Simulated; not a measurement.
# V2N4, PBE with spin-orbit coupling: a self-consistent calculation at fixed positions

Program: an electronic-structure code (development build), plane waves with its own PAW datasets. The cell is strained, with displaced atoms. It was generated, and needn't be a real material.

## Input

Lengths are in Å, energies in eV and positions fractional. Keys for the starting density, mixing and convergence are left out.

```yaml
crystal:
  lattice:
    - [-2.145745, 2.172702, 2.50209]
    - [2.13182, -2.146254, 2.467237]
    - [2.160986, 2.161495, -2.479258]
  atoms:
    - { symbol: V, position: [0.252206, 0.259297, 0.996147], spin: 2, spin_axis: [0.54909, 0.54922, -0.62996] }
    - { symbol: V, position: [0.747414, 0.741522, 0.992836], spin: 2, spin_axis: [0.54909, 0.54922, -0.62996] }
    - { symbol: "N", position: [0.114534, 0.618599, 0.736843] }
    - { symbol: "N", position: [0.623741, 0.890925, 0.501156] }
    - { symbol: "N", position: [0.892517, 0.384281, 0.261103] }
    - { symbol: "N", position: [0.390606, 0.120135, 0.492445] }
kpoints:
  mp_grid: { grid: [6, 6, 6], shift: [0.0, 0.0, 0.5] }
magnetization:
  noncollinear: true
  spin_orbit: true
scf:
  occupations: { method: fermi_dirac }
hamiltonian:
  pseudopotentials: { kind: paw_fr }
  xc: pbe
basis:
  ecutwfc: 420
```

## Result

- Free energy: -7362.8196 eV per cell, -1227.1366 eV per atom (its zero depends on the PAW datasets)
- Energy extrapolated to zero smearing: -7362.7815 eV per cell
- Valence electrons: 46
- k-points at the start of the run: 216
- Spin: spinor wavefunctions, with every site's spin moment under 0.01 μB

Electrons near each atom are the smooth valence density's integral over a sphere (radii in Å: V 1.40, N 1.02). The spheres may overlap, only waves up to 11 Å⁻¹ are summed, and the values aren't ionic charges.

| Atom | Electrons |
|---|---|
| V 1 | 13.07 |
| V 2 | 13.07 |
| N 3 | 5.15 |
| N 4 | 5.22 |
| N 5 | 5.14 |
| N 6 | 5.21 |

Long-wave Fourier components of the smooth valence density, as its integral over the cell times exp(-iG·r), in electrons:

| h k l | d, Å | Re | Im |
|---|---|---|---|
| 1 0 0 | 3.284 | -0.10 | 0.12 |
| 1 0 -1 | 3.257 | 0.34 | -0.20 |
| 0 1 -1 | 3.249 | -0.85 | 0.23 |
| 0 1 0 | 3.239 | -0.92 | -0.14 |
| 0 0 1 | 3.061 | 9.79 | 0.45 |
| 1 -1 0 | 3.039 | 9.48 | 0.16 |
| 1 1 -1 | 2.485 | -3.12 | -0.26 |
| 1 -1 1 | 2.167 | 13.2 | 0.48 |
| 1 -1 -1 | 2.146 | 13.0 | -0.40 |
| 2 0 -1 | 1.934 | -15.0 | 0.58 |
| 1 1 0 | 1.932 | -15.0 | 0.33 |
| 1 1 -2 | 1.926 | -14.3 | 1.20 |
| 0 2 -1 | 1.913 | -14.5 | 0.53 |
| 1 0 1 | 1.811 | 4.38 | -0.10 |

This state isn't known to be the ground state.
